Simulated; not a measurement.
# Y2C2I2, a composed functional: a self-consistent calculation at fixed positions

Program: an electronic-structure code (development build), plane waves with its own PAW datasets. The cell is strained, with displaced atoms. It was generated, and needn't be a real material.

## Input

Lengths are in Å, energies in eV and positions fractional. Keys for the starting density, mixing and convergence are left out.

```yaml
crystal:
  lattice:
    - [0.062325, 3.922487, -0.049094]
    - [3.602136, -1.903417, 0.015597]
    - [0.574222, 0.140769, -10.448906]
  atoms:
    - { symbol: "Y", position: [0.200677, 0.304422, 0.863456] }
    - { symbol: "Y", position: [0.884434, 0.74577, 0.141812] }
    - { symbol: C, position: [0.444594, 0.833519, 0.982689] }
    - { symbol: C, position: [0.56383, 0.140139, 0.027425] }
    - { symbol: I, position: [0.230802, 0.348516, 0.336613] }
    - { symbol: I, position: [0.834584, 0.705662, 0.662369] }
kpoints:
  mp_grid: { grid: [4, 3, 1], shift: [0, 0, 0] }
magnetization:
  spin_polarized: false
scf:
  occupations: { method: fermi_dirac }
hamiltonian:
  pseudopotentials: { kind: paw }
  xc:
    exchange: pbe
    correlation: pbe
    exx: { coeff: 0.449, omega: 0.3 }
basis:
  ecutwfc: 420
```

## Result

The hybrid ran on the mesh above. Its free energy and density were then corrected to a 5×5×2 mesh, by adding the change that a PBE run showed between the two meshes.

- Free energy: -23255.9236 eV per cell, -3875.9873 eV per atom (its zero depends on the PAW datasets)
- Valence electrons: 64
- k-points at the start of the run: 7
- Spin: not polarised

Electrons near each atom are the smooth valence density's integral over a sphere (radii in Å: Y 1.40, C 1.06, I 1.40). The spheres may overlap, only waves up to 11 Å⁻¹ are summed, and the values aren't ionic charges.

| Atom | Electrons |
|---|---|
| Y 1 | 8.83 |
| Y 2 | 8.80 |
| C 3 | 4.42 |
| C 4 | 4.39 |
| I 5 | 15.18 |
| I 6 | 15.17 |

Long-wave Fourier components of the smooth valence density, as its integral over the cell times exp(-iG·r), in electrons:

| h k l | d, Å | Re | Im |
|---|---|---|---|
| 0 0 1 | 10.445 | 3.76 | -0.51 |
| 0 0 2 | 5.223 | -9.12 | -0.42 |
| 0 1 0 | 3.626 | -9.33 | 2.35 |
| 1 0 0 | 3.493 | 8.41 | -3.12 |
| 0 1 1 | 3.487 | -2.52 | 0.85 |
| 0 0 3 | 3.482 | 17.3 | 0.27 |
| 1 -1 0 | 3.406 | 20.2 | -1.02 |
| 0 1 -1 | 3.367 | 15.2 | -1.97 |
| 1 0 1 | 3.363 | -14.7 | 1.35 |
| 1 0 -1 | 3.264 | 5.37 | -2.11 |
| 1 -1 -1 | 3.243 | -13.5 | 0.03 |
| 1 -1 1 | 3.233 | -0.39 | 0.59 |
| 0 1 2 | 3.061 | 32.0 | -5.35 |
| 1 0 2 | 2.973 | 17.1 | -4.66 |

This state isn't known to be the ground state.
